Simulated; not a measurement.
# Hg2ErIn, a composed functional: a self-consistent calculation at fixed positions

Program: an electronic-structure code (development build), plane waves with its own PAW datasets. The cell is a known structure type with other elements put in, then strained and with its atoms displaced. It was generated, and needn't be a real material.

## Input

Lengths are in Å, energies in eV and positions fractional. Keys for the starting density, mixing and convergence are left out.

```yaml
crystal:
  lattice:
    - [-0.097297, 3.47825, 3.533803]
    - [3.63351, -0.192322, 3.628828]
    - [3.486029, 3.425794, -0.044841]
  atoms:
    - { symbol: Hg, position: [0.244544, 0.244955, 0.264914] }
    - { symbol: Hg, position: [0.767292, 0.7602, 0.743653] }
    - { symbol: Er, position: [0.988819, 0.974078, 0.03324] }
    - { symbol: In, position: [0.479426, 0.555855, 0.436522] }
kpoints:
  mp_grid: { grid: [4, 4, 5], shift: [0.0, 0.0, 0.5] }
magnetization:
  spin_polarized: false
scf:
  occupations: { method: gaussian, width: 0.1546 }
  lower_state_search: "off"
hamiltonian:
  pseudopotentials: { kind: paw }
  xc: { exchange: { rpbe: 0.49, slater: 0.51 }, correlation: lda }
basis:
  ecutwfc: 420
```

## Result

- Free energy: -45011.6769 eV per cell, -11252.9192 eV per atom (its zero depends on the PAW datasets)
- Energy extrapolated to zero smearing: -45011.5288 eV per cell
- Valence electrons: 75
- k-points at the start of the run: 42
- Spin: not polarised

Electrons near each atom are the smooth valence density's integral over a sphere (radii in Å: Hg 1.40, Er 1.40, In 1.40). The spheres may overlap, only waves up to 11 Å⁻¹ are summed, and the values aren't ionic charges.

| Atom | Electrons |
|---|---|
| Hg 1 | 18.71 |
| Hg 2 | 18.74 |
| Er 3 | 20.09 |
| In 4 | 11.51 |

Long-wave Fourier components of the smooth valence density, as its integral over the cell times exp(-iG·r), in electrons:

| h k l | d, Å | Re | Im |
|---|---|---|---|
| 0 1 0 | 4.309 | 9.67 | 6.18 |
| 1 0 0 | 4.160 | 9.96 | -0.09 |
| 0 0 1 | 4.079 | 5.99 | -7.19 |
| 1 1 1 | 4.010 | 6.18 | -1.10 |
| 0 1 1 | 3.602 | -3.68 | 0.91 |
| 1 1 0 | 3.602 | -4.10 | 3.38 |
| 1 0 1 | 3.540 | -4.92 | 3.90 |
| 1 -1 0 | 2.615 | 41.0 | 1.36 |
| 0 1 -1 | 2.575 | 38.4 | 0.56 |
| 1 2 1 | 2.562 | 40.4 | -0.75 |
| 1 0 -1 | 2.532 | 39.6 | 1.64 |
| 2 1 1 | 2.478 | 38.9 | 0.66 |
| 1 1 2 | 2.443 | 37.7 | -1.15 |
| 0 2 1 | 2.226 | 5.75 | 3.01 |

This state isn't known to be the ground state.
